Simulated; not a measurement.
# Rb2Sb2Al2O7, PBE: a self-consistent calculation at fixed positions

Program: an electronic-structure code (development build), plane waves with its own PAW datasets. The cell is a known structure type with other elements put in, at an estimated volume. It was generated, and needn't be a real material.

## Input

Lengths are in Å, energies in eV and positions fractional. Keys for the starting density, mixing and convergence are left out.

```yaml
crystal:
  lattice:
    - [5.774027, 0.0, 0.0]
    - [-2.887014, 5.000456, 0.0]
    - [0.0, 0.0, 8.247146]
  atoms:
    - { symbol: Rb, position: [0.33333, 0.66667, 0.58969] }
    - { symbol: Rb, position: [0.66667, 0.33333, 0.41031] }
    - { symbol: Sb, position: [0.33333, 0.66667, 0.15516] }
    - { symbol: Sb, position: [0.66667, 0.33333, 0.84484] }
    - { symbol: Al, position: [0.0, 0.0, 0.21158] }
    - { symbol: Al, position: [0.0, 0.0, 0.78842] }
    - { symbol: O, position: [0.16874, 0.83126, 0.2895] }
    - { symbol: O, position: [0.16874, 0.33748, 0.2895] }
    - { symbol: O, position: [0.66252, 0.83126, 0.2895] }
    - { symbol: O, position: [0.83126, 0.16874, 0.7105] }
    - { symbol: O, position: [0.33748, 0.16874, 0.7105] }
    - { symbol: O, position: [0.83126, 0.66252, 0.7105] }
    - { symbol: O, position: [0.0, 0.0, 0.0] }
kpoints:
  mp_grid: { grid: [4, 4, 3], shift: [0.0, 0.0, 0.0] }
magnetization:
  spin_polarized: false
scf:
  occupations: { method: cold, width: 0.0135 }
  lower_state_search: "off"
hamiltonian:
  pseudopotentials: { kind: paw }
  xc: pbe
basis:
  ecutwfc: 420
```

## Result

- Free energy: -24560.9242 eV per cell, -1889.3019 eV per atom (its zero depends on the PAW datasets)
- Energy extrapolated to zero smearing: -24560.9242 eV per cell
- Valence electrons: 96
- k-points at the start of the run: 9
- Spin: not polarised

Electrons near each atom are the smooth valence density's integral over a sphere (radii in Å: Rb 1.40, Sb 1.40, Al 1.40, O 0.95). The spheres may overlap, only waves up to 11 Å⁻¹ are summed, and the values aren't ionic charges.

| Atom | Electrons |
|---|---|
| Rb 1 | 7.47 |
| Rb 2 | 7.47 |
| Sb 3 | 13.41 |
| Sb 4 | 13.41 |
| Al 5 | 4.06 |
| Al 6 | 4.06 |
| O 7 | 5.75 |
| O 8 | 5.75 |
| O 9 | 5.75 |
| O 10 | 5.75 |
| O 11 | 5.75 |
| O 12 | 5.75 |
| O 13 | 5.80 |

Long-wave Fourier components of the smooth valence density, as the integral over the cell of the density times exp(-iG·r), in electrons:

| h k l | d, Å | Re | Im |
|---|---|---|---|
| 0 0 1 | 8.247 | 0.27 | 0.00 |
| 0 1 0 | 5.000 | -4.68 | 0.00 |
| 1 0 0 | 5.000 | -4.68 | 0.00 |
| 1 -1 0 | 5.000 | -4.68 | 0.00 |
| 0 1 1 | 4.276 | 23.1 | 0.00 |
| 0 1 -1 | 4.276 | -15.9 | 0.00 |
| 1 0 1 | 4.276 | -15.9 | 0.00 |
| 1 0 -1 | 4.276 | 23.1 | 0.00 |
| 1 -1 1 | 4.276 | 23.1 | 0.00 |
| 1 -1 -1 | 4.276 | -15.9 | 0.00 |
| 0 0 2 | 4.124 | -27.2 | 0.00 |
| 0 1 2 | 3.181 | 19.3 | 0.00 |
| 0 1 -2 | 3.181 | -16.5 | 0.00 |
| 1 0 2 | 3.181 | -16.5 | 0.00 |

This state isn't known to be the ground state.
